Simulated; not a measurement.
# YPb3, HSE06: a self-consistent calculation at fixed positions

Program: an electronic-structure code (development build), plane waves with its own PAW datasets. The cell is a known structure type with other elements put in, at an estimated volume. It was generated, and needn't be a real material.

## Input

Lengths are in Å, energies in eV and positions fractional. Keys for the starting density, mixing and convergence are left out.

```yaml
crystal:
  lattice:
    - [4.778942, 0.0, 0.0]
    - [0.0, 4.778942, 0.0]
    - [0.0, 0.0, 4.778942]
  atoms:
    - { symbol: "Y", position: [0.0, 0.0, 0.0] }
    - { symbol: Pb, position: [0.0, 0.5, 0.5] }
    - { symbol: Pb, position: [0.5, 0.0, 0.5] }
    - { symbol: Pb, position: [0.5, 0.5, 0.0] }
kpoints:
  mp_grid: { grid: [2, 2, 2], shift: [0, 0, 0] }
magnetization:
  spin_polarized: false
scf:
  occupations: { method: fermi_dirac, width: 0.0784 }
hamiltonian:
  pseudopotentials: { kind: paw }
  xc: hse06
basis:
  ecutwfc: 420
```

## Result

The hybrid ran on the mesh above. Its free energy and density were then corrected to a 4×4×4 mesh, by adding the change that a PBE run showed between the two meshes.

- Free energy: -39582.4785 eV per cell, -9895.6196 eV per atom (its zero depends on the PAW datasets)
- Valence electrons: 53
- k-points at the start of the run: 4
- Spin: not polarised

Electrons near each atom are the smooth valence density's integral over a sphere (radii in Å: Y 1.40, Pb 1.40). The spheres may overlap, only waves up to 11 Å⁻¹ are summed, and the values aren't ionic charges.

| Atom | Electrons |
|---|---|
| Y 1 | 8.78 |
| Pb 2 | 12.09 |
| Pb 3 | 12.09 |
| Pb 4 | 12.09 |

Long-wave Fourier components of the smooth valence density, as its integral over the cell times exp(-iG·r), in electrons:

| h k l | d, Å | Re | Im |
|---|---|---|---|
| 0 0 1 | 4.779 | -2.87 | 0.00 |
| 0 1 0 | 4.779 | -2.87 | 0.00 |
| 1 0 0 | 4.779 | -2.87 | 0.00 |
| 0 1 1 | 3.379 | -2.61 | 0.00 |
| 0 1 -1 | 3.379 | -2.61 | 0.00 |
| 1 0 1 | 3.379 | -2.61 | 0.00 |
| 1 0 -1 | 3.379 | -2.61 | 0.00 |
| 1 1 0 | 3.379 | -2.61 | 0.00 |
| 1 -1 0 | 3.379 | -2.61 | 0.00 |
| 1 1 1 | 2.759 | 25.1 | 0.00 |
| 1 1 -1 | 2.759 | 25.1 | 0.00 |
| 1 -1 1 | 2.759 | 25.1 | 0.00 |
| 1 -1 -1 | 2.759 | 25.1 | 0.00 |
| 0 0 2 | 2.389 | 20.8 | 0.00 |

This state isn't known to be the ground state.
